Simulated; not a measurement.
# Si2ThMn2, a composed functional: a self-consistent calculation at fixed positions

Program: an electronic-structure code (development build), plane waves with its own PAW datasets. The cell is disordered. It was generated, and needn't be a real material.

## Input

Lengths are in Å, energies in eV and positions fractional. Keys for the starting density, mixing and convergence are left out.

```yaml
crystal:
  lattice:
    - [4.624618, 0.710653, 0.106233]
    - [0.033198, 3.747787, -0.515087]
    - [-0.090163, -0.415223, 5.066998]
  atoms:
    - { symbol: Si, position: [0.958253, 0.756801, 0.902966] }
    - { symbol: Si, position: [0.433306, 0.662466, 0.845207] }
    - { symbol: Th, position: [0.725726, 0.760447, 0.401878] }
    - { symbol: Mn, position: [0.344832, 0.258079, 0.128572] }
    - { symbol: Mn, position: [0.175346, 0.176461, 0.646857] }
kpoints:
  mp_grid: { grid: [4, 5, 4], shift: [0.5, 0.5, 0.0] }
magnetization:
  spin_polarized: false
scf:
  occupations: { method: fermi_dirac, width: 0.0298 }
  lower_state_search: "off"
hamiltonian:
  pseudopotentials: { kind: paw }
  xc: { exchange: { rpbe: 0.82, pbe: 0.18 }, correlation: pbe }
basis:
  ecutwfc: 420
```

## Result

- Free energy: -22328.1916 eV per cell, -4465.6383 eV per atom (its zero depends on the PAW datasets)
- Energy extrapolated to zero smearing: -22328.1775 eV per cell
- Valence electrons: 50
- k-points at the start of the run: 40
- Spin: not polarised

Electrons near each atom are the smooth valence density's integral over a sphere (radii in Å: Si 1.40, Th 1.40, Mn 1.40). The spheres may overlap, only waves up to 11 Å⁻¹ are summed, and the values aren't ionic charges.

| Atom | Electrons |
|---|---|
| Si 1 | 3.78 |
| Si 2 | 3.94 |
| Th 3 | 8.77 |
| Mn 4 | 14.61 |
| Mn 5 | 14.78 |

Long-wave Fourier components of the smooth valence density, as its integral over the cell times exp(-iG·r), in electrons:

| h k l | d, Å | Re | Im |
|---|---|---|---|
| 0 0 1 | 4.962 | -1.62 | 0.10 |
| 1 0 0 | 4.621 | -2.38 | -15.1 |
| 0 1 0 | 3.647 | 4.12 | -13.4 |
| 1 0 1 | 3.429 | -2.04 | 4.43 |
| 1 0 -1 | 3.336 | -10.6 | -12.8 |
| 0 1 -1 | 3.303 | -4.78 | -7.15 |
| 1 1 0 | 3.112 | -18.3 | -1.99 |
| 1 1 -1 | 2.861 | -9.42 | 6.29 |
| 0 1 1 | 2.673 | -2.53 | 0.41 |
| 1 -1 0 | 2.665 | 20.9 | -4.26 |
| 1 -1 1 | 2.541 | -5.36 | -3.57 |
| 0 0 2 | 2.481 | -2.19 | -14.7 |
| 1 1 1 | 2.457 | 9.83 | 11.0 |
| 2 0 0 | 2.311 | -9.49 | 0.98 |

This state isn't known to be the ground state.
